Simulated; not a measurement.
# Cd8Ga8, r2SCAN: a self-consistent calculation at fixed positions

Program: an electronic-structure code (development build), plane waves with its own PAW datasets. The cell is a known structure type with other elements put in, at an estimated volume. It was generated, and needn't be a real material.

## Input

Lengths are in Å, energies in eV and positions fractional. Keys for the starting density, mixing and convergence are left out.

```yaml
crystal:
  lattice:
    - [6.101215, 0.0, 0.0]
    - [0.0, 7.781382, 0.0]
    - [0.0, 0.0, 8.038782]
  atoms:
    - { symbol: Cd, position: [0.456, 0.119, 0.872] }
    - { symbol: Cd, position: [0.044, 0.881, 0.372] }
    - { symbol: Cd, position: [0.956, 0.381, 0.128] }
    - { symbol: Cd, position: [0.544, 0.619, 0.628] }
    - { symbol: Cd, position: [0.544, 0.881, 0.128] }
    - { symbol: Cd, position: [0.956, 0.119, 0.628] }
    - { symbol: Cd, position: [0.044, 0.619, 0.872] }
    - { symbol: Cd, position: [0.456, 0.381, 0.372] }
    - { symbol: Ga, position: [0.136, 0.072, 0.108] }
    - { symbol: Ga, position: [0.364, 0.928, 0.608] }
    - { symbol: Ga, position: [0.636, 0.428, 0.892] }
    - { symbol: Ga, position: [0.864, 0.572, 0.392] }
    - { symbol: Ga, position: [0.864, 0.928, 0.892] }
    - { symbol: Ga, position: [0.636, 0.072, 0.392] }
    - { symbol: Ga, position: [0.364, 0.572, 0.108] }
    - { symbol: Ga, position: [0.136, 0.428, 0.608] }
kpoints:
  mp_grid: { grid: [3, 3, 3], shift: [0.0, 0.0, 0.0] }
magnetization:
  spin_polarized: false
scf:
  occupations: { method: fermi_dirac }
  lower_state_search: "off"
hamiltonian:
  pseudopotentials: { kind: paw }
  xc: r2scan
basis:
  ecutwfc: 500
```

## Result

- Free energy: -96462.9340 eV per cell, -6028.9334 eV per atom (its zero depends on the PAW datasets)
- Energy extrapolated to zero smearing: -96462.8117 eV per cell
- Valence electrons: 264
- k-points at the start of the run: 8
- Spin: not polarised

Electrons near each atom are the smooth valence density's integral over a sphere (radii in Å: Cd 1.40, Ga 1.40). The spheres may overlap, only waves up to 11 Å⁻¹ are summed, and the values aren't ionic charges.

| Atom | Electrons |
|---|---|
| Cd 1 | 18.80 |
| Cd 2 | 18.80 |
| Cd 3 | 18.80 |
| Cd 4 | 18.80 |
| Cd 5 | 18.80 |
| Cd 6 | 18.80 |
| Cd 7 | 18.80 |
| Cd 8 | 18.80 |
| Ga 9 | 11.94 |
| Ga 10 | 11.94 |
| Ga 11 | 11.94 |
| Ga 12 | 11.94 |
| Ga 13 | 11.94 |
| Ga 14 | 11.94 |
| Ga 15 | 11.94 |
| Ga 16 | 11.94 |

Long-wave Fourier components of the smooth valence density, as its integral over the cell times exp(-iG·r), in electrons:

| h k l | d, Å | Re | Im |
|---|---|---|---|
| 1 1 1 | 4.122 | -23.8 | 0.00 |
| 1 1 -1 | 4.122 | -23.8 | 0.00 |
| 1 -1 1 | 4.122 | -23.8 | 0.00 |
| 1 -1 -1 | 4.122 | -23.8 | 0.00 |
| 0 0 2 | 4.019 | 12.9 | 0.00 |
| 0 2 0 | 3.891 | 59.9 | 0.00 |
| 0 2 1 | 3.502 | 46.2 | 0.00 |
| 0 2 -1 | 3.502 | -46.2 | 0.00 |
| 1 0 2 | 3.357 | -25.1 | 0.00 |
| 1 0 -2 | 3.357 | 25.1 | 0.00 |
| 1 1 2 | 3.082 | -92.1 | 0.00 |
| 1 1 -2 | 3.082 | 92.1 | 0.00 |
| 1 -1 2 | 3.082 | 92.1 | 0.00 |
| 1 -1 -2 | 3.082 | -92.1 | 0.00 |

This state isn't known to be the ground state.
